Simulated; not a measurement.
# V3Ge6, PBE: a self-consistent calculation at fixed positions

Program: an electronic-structure code (development build), plane waves with its own PAW datasets. The cell is a known structure type with other elements put in, then strained and with its atoms displaced. It was generated, and needn't be a real material.

## Input

Lengths are in Å, energies in eV and positions fractional. Keys for the starting density, mixing and convergence are left out.

```yaml
crystal:
  lattice:
    - [2.418431, 4.289994, -0.035183]
    - [-2.507272, 4.341287, 0.061076]
    - [-0.13144, 0.020413, 6.532237]
  atoms:
    - { symbol: V, position: [0.484091, 0.526129, 0.507298] }
    - { symbol: V, position: [0.502486, 0.987561, 0.846123] }
    - { symbol: V, position: [0.001534, 0.503455, 0.165447] }
    - { symbol: Ge, position: [0.187926, 0.163665, 0.495333] }
    - { symbol: Ge, position: [0.820955, 0.345148, 0.825416] }
    - { symbol: Ge, position: [0.652693, 0.159622, 0.173566] }
    - { symbol: Ge, position: [0.825015, 0.841704, 0.499023] }
    - { symbol: Ge, position: [0.175053, 0.657266, 0.830054] }
    - { symbol: Ge, position: [0.321879, 0.831077, 0.15981] }
kpoints:
  mp_grid: { grid: [4, 4, 3], shift: [0.5, 0.5, 0.5] }
magnetization:
  spin_polarized: false
scf:
  occupations: { method: fermi_dirac }
  lower_state_search: "off"
hamiltonian:
  pseudopotentials: { kind: paw }
  xc: pbe
basis:
  ecutwfc: 420
```

## Result

- Free energy: -34508.2091 eV per cell, -3834.2455 eV per atom (its zero depends on the PAW datasets)
- Energy extrapolated to zero smearing: -34508.1237 eV per cell
- Valence electrons: 123
- k-points at the start of the run: 24
- Spin: not polarised

Electrons near each atom are the smooth valence density's integral over a sphere (radii in Å: V 1.40, Ge 1.40). The spheres may overlap, only waves up to 11 Å⁻¹ are summed, and the values aren't ionic charges.

| Atom | Electrons |
|---|---|
| V 1 | 12.23 |
| V 2 | 12.18 |
| V 3 | 12.14 |
| Ge 4 | 13.11 |
| Ge 5 | 13.08 |
| Ge 6 | 13.10 |
| Ge 7 | 13.15 |
| Ge 8 | 13.18 |
| Ge 9 | 13.15 |

Long-wave Fourier components of the smooth valence density, as its integral over the cell times exp(-iG·r), in electrons:

| h k l | d, Å | Re | Im |
|---|---|---|---|
| 0 0 1 | 6.528 | 0.10 | 0.08 |
| 1 1 0 | 4.315 | -0.47 | 0.97 |
| 0 1 0 | 4.314 | 0.96 | 2.97 |
| 1 0 0 | 4.238 | -2.09 | -2.15 |
| 0 1 1 | 3.663 | -2.31 | -4.38 |
| 1 1 1 | 3.609 | 4.23 | 1.55 |
| 1 0 -1 | 3.607 | 0.00 | -1.11 |
| 1 1 -1 | 3.591 | 0.21 | -1.79 |
| 0 1 -1 | 3.539 | -0.76 | 4.93 |
| 1 0 1 | 3.505 | -1.96 | 1.24 |
| 0 0 2 | 3.264 | 0.20 | -0.26 |
| 0 1 2 | 2.651 | 4.72 | 0.64 |
| 1 0 -2 | 2.626 | 0.16 | -3.95 |
| 1 1 2 | 2.610 | -4.36 | -2.69 |

This state isn't known to be the ground state.
